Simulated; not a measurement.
# SnPrAu, PBE: a self-consistent calculation at fixed positions

Program: an electronic-structure code (development build), plane waves with its own PAW datasets. The cell is a known structure type with other elements put in, then strained and with its atoms displaced. It was generated, and needn't be a real material.

## Input

Lengths are in Å, energies in eV and positions fractional. Keys for the starting density, mixing and convergence are left out.

```yaml
crystal:
  lattice:
    - [0.00857, 3.407898, 3.388366]
    - [3.377459, 0.003491, 3.393446]
    - [3.358969, 3.394487, 0.021981]
  atoms:
    - { symbol: Sn, position: [0.996146, 0.952166, 0.948192] }
    - { symbol: Pr, position: [0.434897, 0.429498, 0.557692] }
    - { symbol: Au, position: [0.219431, 0.240648, 0.272931] }
kpoints:
  mp_grid: { grid: [5, 5, 5], shift: [0.0, 0.5, 0.5] }
magnetization:
  spin_polarized: false
scf:
  occupations: { method: fermi_dirac }
  lower_state_search: "off"
hamiltonian:
  pseudopotentials: { kind: paw }
  xc: pbe
basis:
  ecutwfc: 420
```

## Result

- Free energy: -26109.0840 eV per cell, -8703.0280 eV per atom (its zero depends on the PAW datasets)
- Energy extrapolated to zero smearing: -26108.8585 eV per cell
- Valence electrons: 46
- k-points at the start of the run: 63
- Spin: not polarised

Electrons near each atom are the smooth valence density's integral over a sphere (radii in Å: Sn 1.40, Pr 1.40, Au 1.40). The spheres may overlap, only waves up to 11 Å⁻¹ are summed, and the values aren't ionic charges.

| Atom | Electrons |
|---|---|
| Sn 1 | 12.38 |
| Pr 2 | 10.54 |
| Au 3 | 18.08 |

Long-wave Fourier components of the smooth valence density, as the integral over the cell of the density times exp(-iG·r), in electrons:

| h k l | d, Å | Re | Im |
|---|---|---|---|
| 1 1 1 | 3.917 | -0.33 | 16.5 |
| 0 1 0 | 3.912 | 3.42 | -14.5 |
| 1 0 0 | 3.904 | 5.61 | -16.7 |
| 0 0 1 | 3.883 | 0.32 | -8.08 |
| 1 0 1 | 3.399 | 2.12 | 2.78 |
| 1 1 0 | 3.380 | 0.31 | 4.57 |
| 0 1 1 | 3.364 | 0.92 | 6.85 |
| 2 1 1 | 2.403 | 16.2 | 9.73 |
| 1 -1 0 | 2.395 | 19.1 | -0.68 |
| 1 2 1 | 2.394 | 15.0 | 9.78 |
| 0 1 -1 | 2.391 | 18.0 | 4.41 |
| 1 1 2 | 2.388 | 16.4 | 5.44 |
| 1 0 -1 | 2.375 | 17.3 | 3.69 |
| 2 0 1 | 2.050 | 0.95 | 7.78 |

This state isn't known to be the ground state. Spin polarisation was switched off, and a magnetic state may lie much lower.
